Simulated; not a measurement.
# Ge4LiFe6, a composed functional: a self-consistent calculation at fixed positions

Program: an electronic-structure code (development build), plane waves with its own PAW datasets. The cell is strained, with displaced atoms. It was generated, and needn't be a real material.

## Input

Lengths are in Å, energies in eV and positions fractional. Keys for the starting density, mixing and convergence are left out.

```yaml
crystal:
  lattice:
    - [5.139588, 0.02143, 0.07491]
    - [-2.551235, 4.385775, -0.072073]
    - [0.084933, -2.982915, 6.757888]
  atoms:
    - { symbol: Ge, position: [0.33737, 0.666802, 0.003549] }
    - { symbol: Ge, position: [0.67571, 0.333212, 0.001901] }
    - { symbol: Li, position: [0.005567, 0.005228, 0.998631] }
    - { symbol: Fe, position: [0.602463, 0.699892, 0.312496] }
    - { symbol: Fe, position: [0.595193, 0.197127, 0.304821] }
    - { symbol: Fe, position: [0.106831, 0.709612, 0.311569] }
    - { symbol: Fe, position: [0.392369, 0.292403, 0.689352] }
    - { symbol: Fe, position: [0.901794, 0.301908, 0.692202] }
    - { symbol: Fe, position: [0.400185, 0.800897, 0.690542] }
    - { symbol: Ge, position: [0.131037, 0.252539, 0.373172] }
    - { symbol: Ge, position: [0.864071, 0.742586, 0.617288] }
kpoints:
  mp_grid: { grid: [4, 5, 3], shift: [0.0, 0.0, 0.0] }
magnetization:
  spin_polarized: false
scf:
  occupations: { method: tetrahedron }
  lower_state_search: "off"
hamiltonian:
  pseudopotentials: { kind: paw }
  xc: { exchange: r2scan, correlation: pbe }
basis:
  ecutwfc: 500
```

## Result

- Free energy: -44320.7338 eV per cell, -4029.1576 eV per atom (its zero depends on the PAW datasets)
- Valence electrons: 155
- k-points at the start of the run: 31
- Spin: not polarised

Electrons near each atom are the smooth valence density's integral over a sphere (radii in Å: Ge 1.40, Li 1.40, Fe 1.40). The spheres may overlap, only waves up to 11 Å⁻¹ are summed, and the values aren't ionic charges.

| Atom | Electrons |
|---|---|
| Ge 1 | 13.07 |
| Ge 2 | 13.07 |
| Li 3 | 2.70 |
| Fe 4 | 15.87 |
| Fe 5 | 15.89 |
| Fe 6 | 15.88 |
| Fe 7 | 15.82 |
| Fe 8 | 15.82 |
| Fe 9 | 15.84 |
| Ge 10 | 13.16 |
| Ge 11 | 13.18 |

Long-wave Fourier components of the smooth valence density, as its integral over the cell times exp(-iG·r), in electrons:

| h k l | d, Å | Re | Im |
|---|---|---|---|
| 0 0 1 | 6.732 | -22.8 | -0.93 |
| 1 0 0 | 4.364 | -15.5 | -0.64 |
| 0 1 -1 | 4.309 | -14.2 | -0.82 |
| 1 -1 0 | 4.288 | -14.5 | -0.08 |
| 1 -1 1 | 4.098 | -18.0 | 0.43 |
| 1 0 -1 | 4.049 | -14.5 | -0.12 |
| 0 1 0 | 4.008 | -16.3 | 0.07 |
| 1 0 1 | 3.369 | -8.14 | 1.23 |
| 0 0 2 | 3.366 | -30.5 | -0.53 |
| 0 1 -2 | 3.342 | -7.73 | 1.45 |
| 1 -1 -1 | 3.272 | -8.66 | 1.17 |
| 1 -1 2 | 3.032 | 2.19 | 0.98 |
| 1 0 -2 | 2.966 | 1.40 | 0.95 |
| 0 1 1 | 2.951 | 1.95 | -1.62 |

This state isn't known to be the ground state.
